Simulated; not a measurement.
# HoInAg2, r2SCAN: a self-consistent calculation at fixed positions

Program: an electronic-structure code (development build), plane waves with its own PAW datasets. The cell is a slab in vacuum. It was generated, and needn't be a real material.

## Input

Lengths are in Å, energies in eV and positions fractional. Keys for the starting density, mixing and convergence are left out.

```yaml
crystal:
  lattice:
    - [4.913304, 0.0, 0.0]
    - [0.168798, -7.054437, 0.0]
    - [0.0, 0.0, 17.21388913]
  atoms:
    - { symbol: Ho, position: [0.238549, 0.245397, 0.49489403] }
    - { symbol: In, position: [0.231358, 0.735496, 0.50621269] }
    - { symbol: Ag, position: [0.814743, 0.492013, 0.49378731] }
    - { symbol: Ag, position: [0.807232, 0.99432, 0.50559727] }
kpoints:
  mp_grid: { grid: [4, 3, 1], shift: [0.5, 0.0, 0.0] }
magnetization:
  spin_polarized: false
scf:
  occupations: { method: fermi_dirac }
  lower_state_search: standard
hamiltonian:
  pseudopotentials: { kind: paw }
  xc: r2scan
efield:
  axis: 3
  dipole_correction: true
  amplitude: -0.003
basis:
  ecutwfc: 500
```

## Result

- Free energy: -32144.8862 eV per cell, -8036.2216 eV per atom (its zero depends on the PAW datasets)
- Energy extrapolated to zero smearing: -32144.6403 eV per cell
- Valence electrons: 72
- k-points at the start of the run: 6
- Spin: not polarised

Electrons near each atom are the smooth valence density's integral over a sphere (radii in Å: Ho 1.40, In 1.40, Ag 1.40). The spheres may overlap, only waves up to 11 Å⁻¹ are summed, and the values aren't ionic charges.

| Atom | Electrons |
|---|---|
| Ho 1 | 18.86 |
| In 2 | 11.38 |
| Ag 3 | 18.07 |
| Ag 4 | 18.04 |

Long-wave Fourier components of the smooth valence density, as its integral over the cell times exp(-iG·r), in electrons:

| h k l | d, Å | Re | Im |
|---|---|---|---|
| 0 0 1 | 17.214 | -70.8 | -0.23 |
| 0 0 2 | 8.607 | 67.4 | 0.45 |
| 0 1 0 | 7.054 | -0.50 | -7.52 |
| 0 1 1 | 6.528 | -0.59 | 8.73 |
| 0 1 -1 | 6.528 | 1.56 | 6.25 |
| 0 0 3 | 5.738 | -62.5 | -0.66 |
| 0 1 2 | 5.456 | 1.62 | -9.76 |
| 0 1 -2 | 5.456 | -2.50 | -5.01 |
| 1 0 0 | 4.912 | 14.6 | 2.87 |
| 1 0 1 | 4.723 | -14.5 | -2.87 |
| 1 0 -1 | 4.723 | -14.3 | -2.76 |
| 0 1 3 | 4.451 | -2.52 | 10.5 |
| 0 1 -3 | 4.451 | 3.27 | 3.87 |
| 0 0 4 | 4.303 | 56.7 | 0.85 |

This state isn't known to be the ground state.
